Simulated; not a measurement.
# Ir4B4Y2, PBE: a self-consistent calculation at fixed positions

Program: an electronic-structure code (development build), plane waves with its own PAW datasets. The cell is strained, with displaced atoms. It was generated, and needn't be a real material.

## Input

Lengths are in Å, energies in eV and positions fractional. Keys for the starting density, mixing and convergence are left out.

```yaml
crystal:
  lattice:
    - [0.044712, 4.646158, 3.063216]
    - [0.014641, -4.666707, 3.096256]
    - [5.425754, 0.027887, -3.02384]
  atoms:
    - { symbol: Ir, position: [0.739585, 0.493104, 0.001405] }
    - { symbol: Ir, position: [0.021762, 0.766101, 0.533098] }
    - { symbol: Ir, position: [0.260822, 0.505612, 0.001607] }
    - { symbol: Ir, position: [0.003486, 0.274905, 0.491349] }
    - { symbol: B, position: [0.695246, 0.809015, 0.263361] }
    - { symbol: B, position: [0.053033, 0.449998, 0.252582] }
    - { symbol: B, position: [0.286852, 0.181366, 0.738545] }
    - { symbol: B, position: [0.920212, 0.547779, 0.744278] }
    - { symbol: "Y", position: [0.376162, 0.121234, 0.247967] }
    - { symbol: "Y", position: [0.640617, 0.876244, 0.759163] }
kpoints:
  mp_grid: { grid: [4, 4, 4], shift: [0.0, 0.5, 0.0] }
magnetization:
  spin_polarized: false
scf:
  occupations: { method: fermi_dirac }
  lower_state_search: "off"
hamiltonian:
  pseudopotentials: { kind: paw }
  xc: pbe
basis:
  ecutwfc: 420
```

## Result

- Free energy: -56068.8482 eV per cell, -5606.8848 eV per atom (its zero depends on the PAW datasets)
- Energy extrapolated to zero smearing: -56068.7751 eV per cell
- Valence electrons: 102
- k-points at the start of the run: 32
- Spin: not polarised

Electrons near each atom are the smooth valence density's integral over a sphere (radii in Å: Ir 1.40, B 1.15, Y 1.40). The spheres may overlap, only waves up to 11 Å⁻¹ are summed, and the values aren't ionic charges.

| Atom | Electrons |
|---|---|
| Ir 1 | 16.27 |
| Ir 2 | 16.40 |
| Ir 3 | 16.25 |
| Ir 4 | 16.35 |
| B 5 | 2.87 |
| B 6 | 3.12 |
| B 7 | 3.11 |
| B 8 | 3.10 |
| Y 9 | 8.75 |
| Y 10 | 8.77 |

Long-wave Fourier components of the smooth valence density, as its integral over the cell times exp(-iG·r), in electrons:

| h k l | d, Å | Re | Im |
|---|---|---|---|
| 0 0 1 | 5.455 | 0.45 | 1.91 |
| 0 1 0 | 4.683 | -19.1 | 0.10 |
| 1 0 0 | 4.672 | 17.4 | -1.34 |
| 1 -1 0 | 4.656 | -0.98 | -0.31 |
| 0 1 -1 | 4.636 | -14.3 | -0.41 |
| 1 0 -1 | 4.600 | -20.0 | -0.41 |
| 1 -1 1 | 3.553 | -2.25 | 1.14 |
| 1 -1 -1 | 3.530 | 7.13 | -0.86 |
| 1 1 -1 | 3.079 | 4.14 | -0.27 |
| 1 0 1 | 2.993 | -27.1 | 3.68 |
| 0 1 1 | 2.990 | -27.2 | 0.72 |
| 0 1 -2 | 2.953 | -30.2 | -1.01 |
| 1 0 -2 | 2.937 | 23.8 | 1.26 |
| 0 0 2 | 2.727 | 21.0 | -2.62 |

This state isn't known to be the ground state.
